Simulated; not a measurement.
# Pd2Br4, a composed functional: a self-consistent calculation at fixed positions

Program: an electronic-structure code (development build), plane waves with its own PAW datasets. The cell is disordered. It was generated, and needn't be a real material.

## Input

Lengths are in Å, energies in eV and positions fractional. Keys for the starting density, mixing and convergence are left out.

```yaml
crystal:
  lattice:
    - [5.692375, -0.986855, -0.385788]
    - [0.678845, 4.290143, 0.292559]
    - [-0.254851, -0.913873, 6.666439]
  atoms:
    - { symbol: Pd, position: [0.490975, 0.290739, 0.053717] }
    - { symbol: Pd, position: [0.115471, 0.976493, 0.71862] }
    - { symbol: Br, position: [0.675011, 0.222943, 0.480751] }
    - { symbol: Br, position: [0.612831, 0.755805, 0.758105] }
    - { symbol: Br, position: [0.988283, 0.508437, 0.007707] }
    - { symbol: Br, position: [0.096191, 0.043728, 0.28153] }
kpoints:
  mp_grid: { grid: [3, 4, 3], shift: [0.0, 0.0, 0.0] }
magnetization:
  spin_polarized: false
scf:
  occupations: { method: fermi_dirac, width: 0.0793 }
  lower_state_search: "off"
hamiltonian:
  pseudopotentials: { kind: paw }
  xc: { exchange: r2scan, correlation: pbe }
basis:
  ecutwfc: 500
```

## Result

- Free energy: -25136.2049 eV per cell, -4189.3675 eV per atom (its zero depends on the PAW datasets)
- Energy extrapolated to zero smearing: -25136.0984 eV per cell
- Valence electrons: 64
- k-points at the start of the run: 19
- Spin: not polarised

Electrons near each atom are the smooth valence density's integral over a sphere (radii in Å: Pd 1.40, Br 1.40). The spheres may overlap, only waves up to 11 Å⁻¹ are summed, and the values aren't ionic charges.

| Atom | Electrons |
|---|---|
| Pd 1 | 16.79 |
| Pd 2 | 16.79 |
| Br 3 | 5.95 |
| Br 4 | 5.94 |
| Br 5 | 5.95 |
| Br 6 | 5.94 |

Long-wave Fourier components of the smooth valence density, as its integral over the cell times exp(-iG·r), in electrons:

| h k l | d, Å | Re | Im |
|---|---|---|---|
| 0 0 1 | 6.693 | 11.3 | 9.66 |
| 1 0 0 | 5.770 | -0.64 | -5.63 |
| 1 0 -1 | 4.558 | -14.2 | -10.3 |
| 0 1 0 | 4.340 | 11.4 | -12.8 |
| 1 0 1 | 4.204 | -5.79 | 6.36 |
| 0 1 -1 | 3.773 | 0.55 | -18.9 |
| 0 1 1 | 3.523 | -21.5 | 2.37 |
| 1 -1 0 | 3.511 | 10.9 | -22.1 |
| 1 1 0 | 3.427 | 12.4 | 2.29 |
| 0 0 2 | 3.347 | -1.61 | -10.4 |
| 1 1 -1 | 3.193 | -16.5 | 6.04 |
| 1 -1 1 | 3.123 | 3.16 | -2.21 |
| 1 -1 -1 | 3.095 | -0.38 | -13.9 |
| 1 0 -2 | 3.003 | -12.2 | 4.96 |

This state isn't known to be the ground state.
